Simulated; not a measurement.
# Zr4O4S4, a composed functional: a self-consistent calculation at fixed positions

Program: an electronic-structure code (development build), plane waves with its own PAW datasets. The cell is strained, with displaced atoms. It was generated, and needn't be a real material.

## Input

Lengths are in Å, energies in eV and positions fractional. Keys for the starting density, mixing and convergence are left out.

```yaml
crystal:
  lattice:
    - [5.670183, 0.036168, -0.053517]
    - [0.036168, 5.769729, 0.138462]
    - [-0.053517, 0.138462, 5.688654]
  atoms:
    - { symbol: Zr, position: [0.330775, 0.314712, 0.321075] }
    - { symbol: Zr, position: [0.179715, 0.706043, 0.806876] }
    - { symbol: Zr, position: [0.808576, 0.183462, 0.691489] }
    - { symbol: Zr, position: [0.690236, 0.804917, 0.207684] }
    - { symbol: O, position: [0.914533, 0.925971, 0.918729] }
    - { symbol: O, position: [0.572739, 0.070051, 0.427185] }
    - { symbol: O, position: [0.431838, 0.561555, 0.06892] }
    - { symbol: O, position: [0.071573, 0.414717, 0.588286] }
    - { symbol: S, position: [0.587846, 0.557054, 0.57514] }
    - { symbol: S, position: [0.931349, 0.428224, 0.078576] }
    - { symbol: S, position: [0.07321, 0.931011, 0.423335] }
    - { symbol: S, position: [0.443574, 0.068504, 0.942721] }
kpoints:
  mp_grid: { grid: [3, 3, 3], shift: [0.5, 0.0, 0.5] }
magnetization:
  spin_polarized: false
scf:
  occupations: { method: gaussian, width: 0.0163 }
  lower_state_search: "off"
hamiltonian:
  pseudopotentials: { kind: paw }
  xc: { exchange: { b88: 0.75, rpw86: 0.25 }, correlation: lyp }
basis:
  ecutwfc: 420
```

## Result

- Free energy: -22750.2197 eV per cell, -1895.8516 eV per atom (its zero depends on the PAW datasets)
- Energy extrapolated to zero smearing: -22750.2197 eV per cell
- Valence electrons: 96
- k-points at the start of the run: 14
- Spin: not polarised

Electrons near each atom are the smooth valence density's integral over a sphere (radii in Å: Zr 1.40, O 0.95, S 1.32). The spheres may overlap, only waves up to 11 Å⁻¹ are summed, and the values aren't ionic charges.

| Atom | Electrons |
|---|---|
| Zr 1 | 10.20 |
| Zr 2 | 10.03 |
| Zr 3 | 10.28 |
| Zr 4 | 10.09 |
| O 5 | 5.81 |
| O 6 | 5.81 |
| O 7 | 5.75 |
| O 8 | 5.73 |
| S 9 | 5.60 |
| S 10 | 5.50 |
| S 11 | 5.57 |
| S 12 | 5.57 |

Long-wave Fourier components of the smooth valence density, as the integral over the cell of the density times exp(-iG·r), in electrons:

| h k l | d, Å | Re | Im |
|---|---|---|---|
| 0 1 0 | 5.764 | 0.63 | -0.41 |
| 0 0 1 | 5.683 | -1.28 | 0.26 |
| 1 0 0 | 5.669 | -0.78 | 2.11 |
| 0 1 1 | 4.149 | 0.04 | 13.2 |
| 1 1 0 | 4.069 | 0.55 | 13.6 |
| 1 0 -1 | 4.053 | 0.21 | -14.4 |
| 1 -1 0 | 4.015 | 0.69 | 10.5 |
| 1 0 1 | 3.975 | 0.52 | 14.1 |
| 0 1 -1 | 3.952 | -0.52 | 11.6 |
| 1 -1 -1 | 3.355 | 2.61 | 18.3 |
| 1 1 1 | 3.341 | 3.30 | 18.1 |
| 1 1 -1 | 3.277 | 3.45 | -17.5 |
| 1 -1 1 | 3.208 | 1.80 | -17.3 |
| 0 2 0 | 2.882 | 1.02 | 1.83 |

This state isn't known to be the ground state.
